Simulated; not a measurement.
# F12Sb2Mn, PBE: a self-consistent calculation at fixed positions

Program: an electronic-structure code (development build), plane waves with its own PAW datasets. The cell is strained, with displaced atoms. It was generated, and needn't be a real material.

## Input

Lengths are in Å, energies in eV and positions fractional. Keys for the starting density, mixing and convergence are left out.

```yaml
crystal:
  lattice:
    - [5.202466, 0.017544, 0.033512]
    - [2.590084, 4.979703, 0.03856]
    - [0.193355, 2.759624, 8.5987]
  atoms:
    - { symbol: F, position: [0.964224, 0.243495, 0.554899] }
    - { symbol: F, position: [0.050459, 0.749518, 0.444302] }
    - { symbol: F, position: [0.967523, 0.241569, 0.862706] }
    - { symbol: F, position: [0.037554, 0.749891, 0.142664] }
    - { symbol: Sb, position: [0.228422, 0.983612, 0.767836] }
    - { symbol: Sb, position: [0.769545, 0.000604, 0.241471] }
    - { symbol: F, position: [0.50824, 0.763595, 0.927488] }
    - { symbol: F, position: [0.476766, 0.224819, 0.057387] }
    - { symbol: Mn, position: [0.477795, 0.526564, 0.489219] }
    - { symbol: F, position: [0.450979, 0.771556, 0.634844] }
    - { symbol: F, position: [0.52771, 0.209624, 0.377387] }
    - { symbol: F, position: [0.058469, 0.766483, 0.804962] }
    - { symbol: F, position: [0.932845, 0.242325, 0.220393] }
    - { symbol: F, position: [0.411802, 0.236134, 0.690636] }
    - { symbol: F, position: [0.579348, 0.763041, 0.313708] }
kpoints:
  mp_grid: { grid: [4, 4, 2], shift: [0.5, 0.0, 0.0] }
magnetization:
  spin_polarized: false
scf:
  occupations: { method: fermi_dirac }
  lower_state_search: "off"
hamiltonian:
  pseudopotentials: { kind: paw }
  xc: pbe
basis:
  ecutwfc: 420
```

## Result

- Free energy: -26564.8914 eV per cell, -1770.9928 eV per atom (its zero depends on the PAW datasets)
- Energy extrapolated to zero smearing: -26564.7484 eV per cell
- Valence electrons: 129
- k-points at the start of the run: 16
- Spin: not polarised

Electrons near each atom are the smooth valence density's integral over a sphere (radii in Å: F 0.96, Sb 1.40, Mn 1.40). The spheres may overlap, only waves up to 11 Å⁻¹ are summed, and the values aren't ionic charges.

| Atom | Electrons |
|---|---|
| F 1 | 6.67 |
| F 2 | 6.71 |
| F 3 | 6.72 |
| F 4 | 6.70 |
| Sb 5 | 14.55 |
| Sb 6 | 13.90 |
| F 7 | 6.79 |
| F 8 | 6.66 |
| Mn 9 | 14.20 |
| F 10 | 6.75 |
| F 11 | 6.72 |
| F 12 | 6.80 |
| F 13 | 6.72 |
| F 14 | 6.70 |
| F 15 | 6.74 |

Long-wave Fourier components of the smooth valence density, as the integral over the cell of the density times exp(-iG·r), in electrons:

| h k l | d, Å | Re | Im |
|---|---|---|---|
| 0 0 1 | 8.585 | -14.2 | -0.41 |
| 0 1 1 | 4.819 | 12.2 | -0.36 |
| 0 1 0 | 4.726 | 16.8 | 3.25 |
| 1 0 0 | 4.572 | -8.74 | -3.86 |
| 1 1 0 | 4.541 | 19.2 | -0.56 |
| 1 1 1 | 4.340 | 16.3 | 1.71 |
| 0 0 2 | 4.293 | -13.6 | 5.77 |
| 1 0 -1 | 4.260 | -17.3 | 1.04 |
| 1 0 1 | 3.843 | 40.6 | 1.23 |
| 0 1 2 | 3.821 | -39.1 | 0.54 |
| 1 1 -1 | 3.752 | -37.4 | -0.81 |
| 0 1 -1 | 3.686 | 13.7 | -1.86 |
| 1 1 2 | 3.433 | 13.1 | 3.22 |
| 1 0 -2 | 3.343 | -13.3 | -1.41 |

This state isn't known to be the ground state. Spin polarisation was switched off, and a magnetic state may lie much lower.
